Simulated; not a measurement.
# MnKCs2F6, r2SCAN: a self-consistent calculation at fixed positions

Program: an electronic-structure code (development build), plane waves with its own PAW datasets. The cell matches entry 1522258 of the Crystallography Open Database, at 1.029 times its volume per atom.

## Input

Lengths are in Å, energies in eV and positions fractional. Keys for the starting density, mixing and convergence are left out.

```yaml
crystal:
  lattice:
    - [0.0, 4.57692134, 4.57692134]
    - [4.57692134, 0.0, 4.57692134]
    - [4.57692134, 4.57692134, 0.0]
  atoms:
    - { symbol: Mn, position: [0.0, 0.0, 0.0], spin: 4.5 }
    - { symbol: K, position: [0.5, 0.5, 0.5] }
    - { symbol: Cs, position: [0.25, 0.25, 0.25] }
    - { symbol: Cs, position: [0.75, 0.75, 0.75] }
    - { symbol: F, position: [0.213, 0.213, 0.787] }
    - { symbol: F, position: [0.787, 0.787, 0.213] }
    - { symbol: F, position: [0.787, 0.213, 0.213] }
    - { symbol: F, position: [0.213, 0.787, 0.787] }
    - { symbol: F, position: [0.213, 0.787, 0.213] }
    - { symbol: F, position: [0.787, 0.213, 0.787] }
kpoints:
  mp_grid: { grid: [4, 4, 4], shift: [0.0, 0.0, 0.0] }
magnetization:
  spin_polarized: true
scf:
  occupations: { method: methfessel_paxton, width: 0.1151 }
hamiltonian:
  pseudopotentials: { kind: paw }
  xc: r2scan
total_charge: -2
basis:
  ecutwfc: 500
```

## Result

- Free energy: -21673.0629 eV per cell, -2167.3063 eV per atom (its zero depends on the PAW datasets)
- Energy extrapolated to zero smearing: -21673.0625 eV per cell
- Valence electrons: 86
- k-points at the start of the run: 8
- Spin: collinear
- Total spin moment of the cell: about 4.5 μB

Electrons near each atom are the smooth valence density's integral over a sphere (radii in Å: Mn 1.40, K 1.40, Cs 1.40, F 0.96). The spheres may overlap, only waves up to 11 Å⁻¹ are summed, and the values aren't ionic charges. The spin moments are the program's own, from other spheres that don't overlap.

| Atom | Electrons | Spin moment, μB |
|---|---|---|
| Mn 1 | 15.24 | 4.00 |
| K 2 | 7.93 | 0.01 |
| Cs 3 | 6.77 | -0.05 |
| Cs 4 | 6.77 | -0.05 |
| F 5 | 6.78 | 0.04 |
| F 6 | 6.78 | 0.04 |
| F 7 | 6.78 | 0.04 |
| F 8 | 6.78 | 0.04 |
| F 9 | 6.78 | 0.04 |
| F 10 | 6.78 | 0.04 |

Long-wave Fourier components of the smooth valence density, as its integral over the cell times exp(-iG·r), in electrons:

| h k l | d, Å | Re | Im |
|---|---|---|---|
| 0 0 1 | 5.285 | 15.0 | 0.00 |
| 0 1 0 | 5.285 | 15.0 | 0.00 |
| 1 0 0 | 5.285 | 15.0 | 0.00 |
| 1 1 1 | 5.285 | 15.0 | 0.00 |
| 0 1 1 | 4.577 | 22.6 | 0.00 |
| 1 0 1 | 4.577 | 22.6 | 0.00 |
| 1 1 0 | 4.577 | 22.6 | 0.00 |
| 0 1 -1 | 3.236 | 13.9 | 0.00 |
| 1 0 -1 | 3.236 | 13.9 | 0.00 |
| 1 1 2 | 3.236 | 13.9 | 0.00 |
| 1 2 1 | 3.236 | 13.9 | 0.00 |
| 1 -1 0 | 3.236 | 13.9 | 0.00 |
| 2 1 1 | 3.236 | 13.9 | 0.00 |
| 0 1 2 | 2.760 | 3.30 | 0.00 |

This state isn't known to be the ground state.
